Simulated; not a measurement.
# Ta4Te4Se4Ga, PBE: a self-consistent calculation at fixed positions

Program: an electronic-structure code (development build), plane waves with its own PAW datasets. The cell matches entry 4000751 of the Crystallography Open Database, at 0.991 times its volume per atom.

## Input

Lengths are in Å, energies in eV and positions fractional. Keys for the starting density, mixing and convergence are left out.

```yaml
crystal:
  lattice:
    - [0.0, 5.404597, 5.404597]
    - [5.404597, 0.0, 5.404597]
    - [5.404597, 5.404597, 0.0]
  atoms:
    - { symbol: Ta, position: [0.5985, 0.5985, 0.5985] }
    - { symbol: Ta, position: [0.2045, 0.5985, 0.5985] }
    - { symbol: Ta, position: [0.5985, 0.5985, 0.2045] }
    - { symbol: Ta, position: [0.5985, 0.2045, 0.5985] }
    - { symbol: Te, position: [0.86367, 0.86367, 0.86367] }
    - { symbol: Te, position: [0.40899, 0.86367, 0.86367] }
    - { symbol: Te, position: [0.86367, 0.86367, 0.40899] }
    - { symbol: Te, position: [0.86367, 0.40899, 0.86367] }
    - { symbol: Se, position: [0.36673, 0.36673, 0.36673] }
    - { symbol: Se, position: [0.89981, 0.36673, 0.36673] }
    - { symbol: Se, position: [0.36673, 0.36673, 0.89981] }
    - { symbol: Se, position: [0.36673, 0.89981, 0.36673] }
    - { symbol: Ga, position: [0.0, 0.0, 0.0] }
kpoints:
  mp_grid: { grid: [3, 3, 3], shift: [0.0, 0.0, 0.0] }
magnetization:
  spin_polarized: false
scf:
  occupations: { method: fermi_dirac }
  lower_state_search: "off"
hamiltonian:
  pseudopotentials: { kind: paw }
  xc: pbe
basis:
  ecutwfc: 420
```

## Result

- Free energy: -93315.7082 eV per cell, -7178.1314 eV per atom (its zero depends on the PAW datasets)
- Energy extrapolated to zero smearing: -93315.5953 eV per cell
- Valence electrons: 193
- k-points at the start of the run: 4
- Spin: not polarised

Electrons near each atom are the smooth valence density's integral over a sphere (radii in Å: Ta 1.40, Te 1.40, Se 1.40, Ga 1.40). The spheres may overlap, only waves up to 11 Å⁻¹ are summed, and the values aren't ionic charges.

| Atom | Electrons |
|---|---|
| Ta 1 | 11.27 |
| Ta 2 | 11.27 |
| Ta 3 | 11.27 |
| Ta 4 | 11.27 |
| Te 5 | 14.28 |
| Te 6 | 14.28 |
| Te 7 | 14.28 |
| Te 8 | 14.28 |
| Se 9 | 15.19 |
| Se 10 | 15.19 |
| Se 11 | 15.19 |
| Se 12 | 15.19 |
| Ga 13 | 12.23 |

Long-wave Fourier components of the smooth valence density, as its integral over the cell times exp(-iG·r), in electrons:

| h k l | d, Å | Re | Im |
|---|---|---|---|
| 0 1 0 | 6.241 | -13.6 | 8.66 |
| 1 0 0 | 6.241 | -13.6 | 8.66 |
| 0 0 1 | 6.241 | -13.6 | 8.66 |
| 1 1 1 | 6.241 | -13.6 | -8.66 |
| 0 1 1 | 5.405 | 11.5 | 0.00 |
| 1 0 1 | 5.405 | 11.5 | 0.00 |
| 1 1 0 | 5.405 | 11.5 | 0.00 |
| 0 1 -1 | 3.822 | 15.1 | 0.00 |
| 1 0 -1 | 3.822 | 15.1 | 0.00 |
| 1 1 2 | 3.822 | 15.1 | 0.00 |
| 1 2 1 | 3.822 | 15.1 | 0.00 |
| 1 -1 0 | 3.822 | 15.1 | 0.00 |
| 2 1 1 | 3.822 | 15.1 | 0.00 |
| 0 2 1 | 3.259 | 16.8 | 6.83 |

This state isn't known to be the ground state.
